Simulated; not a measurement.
# Co6Hg2, BLYP +U: a self-consistent calculation at fixed positions

Program: an electronic-structure code (development build), plane waves with its own PAW datasets. The cell is a known structure type with other elements put in, then strained and with its atoms displaced. It was generated, and needn't be a real material.

## Input

Lengths are in Å, energies in eV and positions fractional. Keys for the starting density, mixing and convergence are left out.

```yaml
crystal:
  lattice:
    - [2.824587, 4.843113, -0.018049]
    - [-2.770339, 4.811793, -0.013387]
    - [-0.003751, -0.014605, 4.474964]
  atoms:
    - { symbol: Co, position: [0.792441, 0.785065, 0.199525], spin: 3.0 }
    - { symbol: Co, position: [0.121061, 0.648546, 0.713199], spin: 3.0 }
    - { symbol: Co, position: [0.38536, 0.785555, 0.288902], spin: 3.0 }
    - { symbol: Co, position: [0.186589, 0.127673, 0.801096], spin: 3.0 }
    - { symbol: Co, position: [0.885998, 0.333239, 0.214148], spin: 3.0 }
    - { symbol: Co, position: [0.709837, 0.164504, 0.720283], spin: 3.0 }
    - { symbol: Hg, position: [0.290233, 0.390222, 0.263765] }
    - { symbol: Hg, position: [0.62903, 0.673801, 0.791039] }
kpoints:
  mp_grid: { grid: [4, 4, 4], shift: [0.0, 0.0, 0.0] }
magnetization:
  spin_polarized: true
scf:
  occupations: { method: fermi_dirac }
hamiltonian:
  pseudopotentials: { kind: paw }
  xc: blyp
  hubbard:
    projectors: all-electron-ortho-atomic
    sites: [{ species: Co, l: d, u: 4.04, j: 0.7 }]
basis:
  ecutwfc: 420
```

## Result

- Free energy: -58473.8100 eV per cell, -7309.2262 eV per atom (its zero depends on the PAW datasets)
- Energy extrapolated to zero smearing: -58473.7712 eV per cell
- Valence electrons: 142
- k-points at the start of the run: 36
- Spin: collinear
- Total spin moment of the cell: about 11.3 μB

Electrons near each atom are the smooth valence density's integral over a sphere (radii in Å: Co 1.39, Hg 1.40). The spheres may overlap, only waves up to 11 Å⁻¹ are summed, and the values aren't ionic charges. The spin moments are the program's own, from other spheres that don't overlap.

| Atom | Electrons | Spin moment, μB |
|---|---|---|
| Co 1 | 16.81 | 1.78 |
| Co 2 | 16.49 | 1.83 |
| Co 3 | 16.63 | 1.80 |
| Co 4 | 16.45 | 1.85 |
| Co 5 | 16.62 | 1.81 |
| Co 6 | 16.26 | 1.91 |
| Hg 7 | 18.94 | 0.02 |
| Hg 8 | 19.10 | 0.03 |

Long-wave Fourier components of the smooth valence density, as its integral over the cell times exp(-iG·r), in electrons:

| h k l | d, Å | Re | Im |
|---|---|---|---|
| 1 0 0 | 4.864 | 1.46 | 0.78 |
| 1 1 0 | 4.827 | -9.02 | -9.79 |
| 0 1 0 | 4.817 | -12.0 | 8.78 |
| 0 0 1 | 4.475 | 5.55 | -0.36 |
| 1 0 -1 | 3.301 | 6.13 | 5.56 |
| 1 1 -1 | 3.292 | -4.92 | -20.8 |
| 1 0 1 | 3.286 | 1.27 | 9.46 |
| 0 1 -1 | 3.282 | -1.88 | -14.1 |
| 0 1 1 | 3.276 | 4.83 | 11.7 |
| 1 1 1 | 3.271 | -13.0 | -1.29 |
| 2 1 0 | 2.803 | -1.08 | 8.83 |
| 1 -1 0 | 2.797 | -0.68 | 17.7 |
| 1 2 0 | 2.776 | 4.33 | -18.5 |
| 2 0 0 | 2.432 | -32.9 | -1.94 |

This state isn't known to be the ground state.
